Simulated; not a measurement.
# Pd15Tm5, PBE: a self-consistent calculation at fixed positions

Program: an electronic-structure code (development build), plane waves with its own PAW datasets. The cell is a slab in vacuum. It was generated, and needn't be a real material.

## Input

Lengths are in Å, energies in eV and positions fractional. Keys for the starting density, mixing and convergence are left out.

```yaml
crystal:
  lattice:
    - [4.074116, 0.0, 0.0]
    - [-0.015644, -4.032231, 0.0]
    - [0.0, 0.0, 30.016845]
  atoms:
    - { symbol: Pd, position: [0.519546, 0.499856, 0.035509] }
    - { symbol: Pd, position: [0.520886, 0.501757, 0.170859] }
    - { symbol: Pd, position: [0.507382, 0.513523, 0.308956] }
    - { symbol: Pd, position: [0.525673, 0.523296, 0.444842] }
    - { symbol: Pd, position: [0.52653, 0.539792, 0.583779] }
    - { symbol: Pd, position: [0.503297, 0.992142, 0.10239] }
    - { symbol: Pd, position: [0.523745, 0.028528, 0.239178] }
    - { symbol: Pd, position: [0.51336, 0.017407, 0.377319] }
    - { symbol: Pd, position: [0.519113, 0.025284, 0.517025] }
    - { symbol: Pd, position: [0.542556, 0.049689, 0.651671] }
    - { symbol: Pd, position: [0.003074, 0.512981, 0.103047] }
    - { symbol: Pd, position: [0.013063, 0.52504, 0.241821] }
    - { symbol: Pd, position: [0.018365, 0.524927, 0.380654] }
    - { symbol: Pd, position: [0.015005, 0.547599, 0.514475] }
    - { symbol: Pd, position: [0.02573, 0.541863, 0.651832] }
    - { symbol: Tm, position: [0.008617, 0.000743, 0.034806] }
    - { symbol: Tm, position: [0.003777, 0.009939, 0.173563] }
    - { symbol: Tm, position: [0.009406, 0.024114, 0.309114] }
    - { symbol: Tm, position: [0.003149, 0.024751, 0.446629] }
    - { symbol: Tm, position: [0.001796, 0.027002, 0.58516] }
kpoints:
  mp_grid: { grid: [5, 5, 1], shift: [0.5, 0.5, 0.0] }
magnetization:
  spin_polarized: false
scf:
  occupations: { method: fermi_dirac }
  lower_state_search: "off"
hamiltonian:
  pseudopotentials: { kind: paw }
  xc: pbe
basis:
  ecutwfc: 420
```

## Result

- Free energy: -169160.0309 eV per cell, -8458.0015 eV per atom (its zero depends on the PAW datasets)
- Energy extrapolated to zero smearing: -169158.7687 eV per cell
- Valence electrons: 385
- k-points at the start of the run: 13
- Spin: not polarised

Electrons near each atom are the smooth valence density's integral over a sphere (radii in Å: Pd 1.40, Tm 1.40). The spheres may overlap, only waves up to 11 Å⁻¹ are summed, and the values aren't ionic charges.

| Atom | Electrons |
|---|---|
| Pd 1 | 17.27 |
| Pd 2 | 17.32 |
| Pd 3 | 17.31 |
| Pd 4 | 17.32 |
| Pd 5 | 17.32 |
| Pd 6 | 17.33 |
| Pd 7 | 17.34 |
| Pd 8 | 17.32 |
| Pd 9 | 17.31 |
| Pd 10 | 17.18 |
| Pd 11 | 17.32 |
| Pd 12 | 17.33 |
| Pd 13 | 17.33 |
| Pd 14 | 17.31 |
| Pd 15 | 17.16 |
| Tm 16 | 20.96 |
| Tm 17 | 21.05 |
| Tm 18 | 21.04 |
| Tm 19 | 21.07 |
| Tm 20 | 21.07 |

Long-wave Fourier components of the smooth valence density, as its integral over the cell times exp(-iG·r), in electrons:

| h k l | d, Å | Re | Im |
|---|---|---|---|
| 0 0 1 | 30.017 | -81.1 | -125 |
| 0 0 2 | 15.008 | 34.4 | -76.3 |
| 0 0 3 | 10.006 | 11.7 | -1.61 |
| 0 0 4 | 7.504 | -23.2 | -25.8 |
| 0 0 5 | 6.003 | 14.8 | -38.8 |
| 0 0 6 | 5.003 | 8.22 | -2.22 |
| 0 0 7 | 4.288 | -4.32 | -26.4 |
| 1 0 0 | 4.074 | 21.6 | 8.16 |
| 1 0 1 | 4.037 | -4.18 | -10.3 |
| 1 0 -1 | 4.037 | -4.21 | 4.57 |
| 0 1 0 | 4.032 | 20.8 | 0.47 |
| 0 1 1 | 3.996 | -4.39 | -7.49 |
| 0 1 -1 | 3.996 | -2.15 | 7.03 |
| 1 0 2 | 3.932 | 8.16 | -1.50 |

This state isn't known to be the ground state.
